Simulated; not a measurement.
# Ni5K, LDA with spin-orbit coupling: a self-consistent calculation at fixed positions

Program: an electronic-structure code (development build), plane waves with its own PAW datasets. The cell is a known structure type with other elements put in, then strained and with its atoms displaced. It was generated, and needn't be a real material.

## Input

Lengths are in Å, energies in eV and positions fractional. Keys for the starting density, mixing and convergence are left out.

```yaml
crystal:
  lattice:
    - [2.48894, 4.555605, 0.183292]
    - [-2.37118, 4.487616, 0.090392]
    - [0.073543, 0.125087, 3.788523]
  atoms:
    - { symbol: Ni, position: [0.480437, 0.518434, 0.503518], spin: 2, spin_axis: [0.0194, 0.03299, 0.99927] }
    - { symbol: Ni, position: [0.496472, 0.000479, 0.505481], spin: 2, spin_axis: [0.0194, 0.03299, 0.99927] }
    - { symbol: Ni, position: [0.996395, 0.51843, 0.500159], spin: 2, spin_axis: [0.0194, 0.03299, 0.99927] }
    - { symbol: Ni, position: [0.337493, 0.334656, 0.993943], spin: 2, spin_axis: [0.0194, 0.03299, 0.99927] }
    - { symbol: Ni, position: [0.671869, 0.66152, 0.024686], spin: 2, spin_axis: [0.0194, 0.03299, 0.99927] }
    - { symbol: K, position: [0.006916, 0.990616, 0.994277] }
kpoints:
  mp_grid: { grid: [4, 4, 5], shift: [0.5, 0.0, 0.5] }
magnetization:
  noncollinear: true
  spin_orbit: true
scf:
  occupations: { method: fermi_dirac, width: 0.0289 }
hamiltonian:
  pseudopotentials: { kind: paw_fr }
  xc: lda
basis:
  ecutwfc: 420
```

## Result

- Free energy: -30361.8028 eV per cell, -5060.3005 eV per atom (its zero depends on the PAW datasets)
- Energy extrapolated to zero smearing: -30361.7914 eV per cell
- Valence electrons: 99
- k-points at the start of the run: 80
- Spin: spinor wavefunctions
- Total spin moment of the cell: about (-0.3, -0.3, 2.9) μB

Electrons near each atom are the smooth valence density's integral over a sphere (radii in Å: Ni 1.38, K 1.40). The spheres may overlap, only waves up to 11 Å⁻¹ are summed, and the values aren't ionic charges. The spin moments are the program's own, under a smooth weight round each atom that overlaps its neighbours', so an atom can show some of a neighbour's spin and they needn't add up to the total.

| Atom | Electrons | Spin moment (x, y, z), μB |
|---|---|---|
| Ni 1 | 17.79 | -0.06, -0.08, 0.62 |
| Ni 2 | 17.86 | -0.06, -0.07, 0.59 |
| Ni 3 | 17.82 | -0.06, -0.07, 0.59 |
| Ni 4 | 17.79 | -0.06, -0.07, 0.60 |
| Ni 5 | 17.80 | -0.06, -0.07, 0.61 |
| K 6 | 8.07 | 0.00, 0.00, -0.02 |

Long-wave Fourier components of the smooth valence density, as its integral over the cell times exp(-iG·r), in electrons:

| h k l | d, Å | Re | Im |
|---|---|---|---|
| 1 1 0 | 4.513 | -24.2 | 1.65 |
| 1 0 0 | 4.322 | -24.3 | -1.73 |
| 0 1 0 | 4.232 | -24.8 | 3.72 |
| 0 0 1 | 3.781 | -9.04 | -0.67 |
| 1 1 1 | 2.992 | 3.17 | 0.15 |
| 1 0 1 | 2.939 | 7.34 | 1.83 |
| 0 1 -1 | 2.824 | 2.07 | -4.17 |
| 0 1 1 | 2.815 | 6.32 | -1.88 |
| 1 1 -1 | 2.813 | 7.36 | -1.42 |
| 1 0 -1 | 2.761 | 2.42 | 1.50 |
| 2 1 0 | 2.587 | 16.9 | -1.52 |
| 1 2 0 | 2.530 | 16.3 | -1.27 |
| 1 -1 0 | 2.428 | 15.8 | -0.49 |
| 2 2 0 | 2.257 | 25.7 | -0.98 |

This state isn't known to be the ground state.
